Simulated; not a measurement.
# Os4Sb4S4, PBE: a self-consistent calculation at fixed positions

Program: an electronic-structure code (development build), plane waves with its own PAW datasets. The cell is disordered. It was generated, and needn't be a real material.

## Input

Lengths are in Å, energies in eV and positions fractional. Keys for the starting density, mixing and convergence are left out.

```yaml
crystal:
  lattice:
    - [6.257844, 0.702978, 0.393527]
    - [-0.525999, 5.574576, -0.28794]
    - [1.067701, -1.204941, 6.79796]
  atoms:
    - { symbol: Os, position: [0.45448, 0.640187, 0.631459] }
    - { symbol: Os, position: [0.022064, 0.004451, 0.418013] }
    - { symbol: Os, position: [0.3284, 0.153934, 0.670924] }
    - { symbol: Os, position: [0.199926, 0.431441, 0.297823] }
    - { symbol: Sb, position: [0.213727, 0.936389, 0.00432] }
    - { symbol: Sb, position: [0.750182, 0.641559, 0.267935] }
    - { symbol: Sb, position: [0.530266, 0.451234, 0.960631] }
    - { symbol: Sb, position: [0.991212, 0.691445, 0.693246] }
    - { symbol: S, position: [0.636472, 0.892803, 0.937524] }
    - { symbol: S, position: [0.077988, 0.48315, 0.968252] }
    - { symbol: S, position: [0.460931, 0.03874, 0.278842] }
    - { symbol: S, position: [0.88041, 0.163414, 0.807865] }
kpoints:
  mp_grid: { grid: [3, 4, 3], shift: [0.5, 0.5, 0.5] }
magnetization:
  spin_polarized: false
scf:
  occupations: { method: fermi_dirac }
  lower_state_search: "off"
hamiltonian:
  pseudopotentials: { kind: paw }
  xc: pbe
basis:
  ecutwfc: 420
```

## Result

- Free energy: -75071.1627 eV per cell, -6255.9302 eV per atom (its zero depends on the PAW datasets)
- Energy extrapolated to zero smearing: -75070.9771 eV per cell
- Valence electrons: 148
- k-points at the start of the run: 18
- Spin: not polarised

Electrons near each atom are the smooth valence density's integral over a sphere (radii in Å: Os 1.40, Sb 1.40, S 1.32). The spheres may overlap, only waves up to 11 Å⁻¹ are summed, and the values aren't ionic charges.

| Atom | Electrons |
|---|---|
| Os 1 | 14.58 |
| Os 2 | 14.53 |
| Os 3 | 14.57 |
| Os 4 | 14.52 |
| Sb 5 | 13.19 |
| Sb 6 | 13.09 |
| Sb 7 | 13.22 |
| Sb 8 | 13.17 |
| S 9 | 5.52 |
| S 10 | 5.50 |
| S 11 | 5.30 |
| S 12 | 5.43 |

Long-wave Fourier components of the smooth valence density, as the integral over the cell of the density times exp(-iG·r), in electrons:

| h k l | d, Å | Re | Im |
|---|---|---|---|
| 0 0 1 | 6.649 | -2.63 | 7.09 |
| 1 0 0 | 6.178 | 1.20 | -24.1 |
| 0 1 0 | 5.438 | -6.48 | 13.0 |
| 1 0 1 | 5.066 | -5.02 | -5.18 |
| 0 1 -1 | 4.823 | -2.37 | -6.56 |
| 1 1 0 | 4.216 | -1.46 | -4.59 |
| 1 0 -1 | 4.129 | -15.5 | 12.5 |
| 1 -1 1 | 3.981 | -2.62 | -14.9 |
| 1 -1 0 | 3.960 | 27.7 | -14.6 |
| 0 1 1 | 3.783 | -5.49 | 1.15 |
| 1 1 -1 | 3.645 | 8.75 | -13.8 |
| 1 1 1 | 3.482 | 2.59 | 4.99 |
| 0 0 2 | 3.324 | -8.10 | 2.20 |
| 1 0 2 | 3.211 | -13.8 | 6.87 |

This state isn't known to be the ground state.
